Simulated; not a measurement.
# ZrCd3, a composed functional: a self-consistent calculation at fixed positions

Program: an electronic-structure code (development build), plane waves with its own PAW datasets. The cell is a known structure type with other elements put in, then strained and with its atoms displaced. It was generated, and needn't be a real material.

## Input

Lengths are in Å, energies in eV and positions fractional. Keys for the starting density, mixing and convergence are left out.

```yaml
crystal:
  lattice:
    - [0.001604, 3.631753, 3.614038]
    - [3.643602, -0.022076, 3.637717]
    - [3.623895, 3.635726, -0.002369]
  atoms:
    - { symbol: Zr, position: [0.035521, 0.983557, 0.005947] }
    - { symbol: Cd, position: [0.516083, 0.464198, 0.534195] }
    - { symbol: Cd, position: [0.264378, 0.272978, 0.190349] }
    - { symbol: Cd, position: [0.708118, 0.779989, 0.735484] }
kpoints:
  mp_grid: { grid: [4, 4, 4], shift: [0.0, 0.0, 0.0] }
magnetization:
  spin_polarized: false
scf:
  occupations: { method: fermi_dirac, width: 0.0245 }
  lower_state_search: "off"
hamiltonian:
  pseudopotentials: { kind: paw }
  xc: { exchange: { rpbe: 0.47, b88: 0.53 }, correlation: vwn5 }
basis:
  ecutwfc: 420
```

## Result

- Free energy: -29209.0690 eV per cell, -7302.2672 eV per atom (its zero depends on the PAW datasets)
- Energy extrapolated to zero smearing: -29209.0637 eV per cell
- Valence electrons: 72
- k-points at the start of the run: 36
- Spin: not polarised

Electrons near each atom are the smooth valence density's integral over a sphere (radii in Å: Zr 1.40, Cd 1.40). The spheres may overlap, only waves up to 11 Å⁻¹ are summed, and the values aren't ionic charges.

| Atom | Electrons |
|---|---|
| Zr 1 | 9.92 |
| Cd 2 | 18.72 |
| Cd 3 | 18.83 |
| Cd 4 | 18.84 |

Long-wave Fourier components of the smooth valence density, as its integral over the cell times exp(-iG·r), in electrons:

| h k l | d, Å | Re | Im |
|---|---|---|---|
| 0 1 0 | 4.222 | -6.99 | -2.85 |
| 0 0 1 | 4.192 | -3.26 | 4.15 |
| 1 1 1 | 4.188 | -7.68 | 0.22 |
| 1 0 0 | 4.186 | -13.8 | -0.70 |
| 1 0 1 | 3.645 | -7.43 | -16.1 |
| 0 1 1 | 3.633 | -7.53 | -1.35 |
| 1 1 0 | 3.627 | -7.69 | 3.37 |
| 0 1 -1 | 2.580 | 37.6 | -3.47 |
| 1 -1 0 | 2.579 | 38.7 | 0.50 |
| 1 2 1 | 2.574 | 40.7 | 1.02 |
| 1 1 2 | 2.567 | 38.1 | 4.39 |
| 2 1 1 | 2.562 | 38.9 | 1.52 |
| 1 0 -1 | 2.559 | 38.9 | -2.84 |
| 1 -1 1 | 2.205 | -6.27 | 3.40 |

This state isn't known to be the ground state.
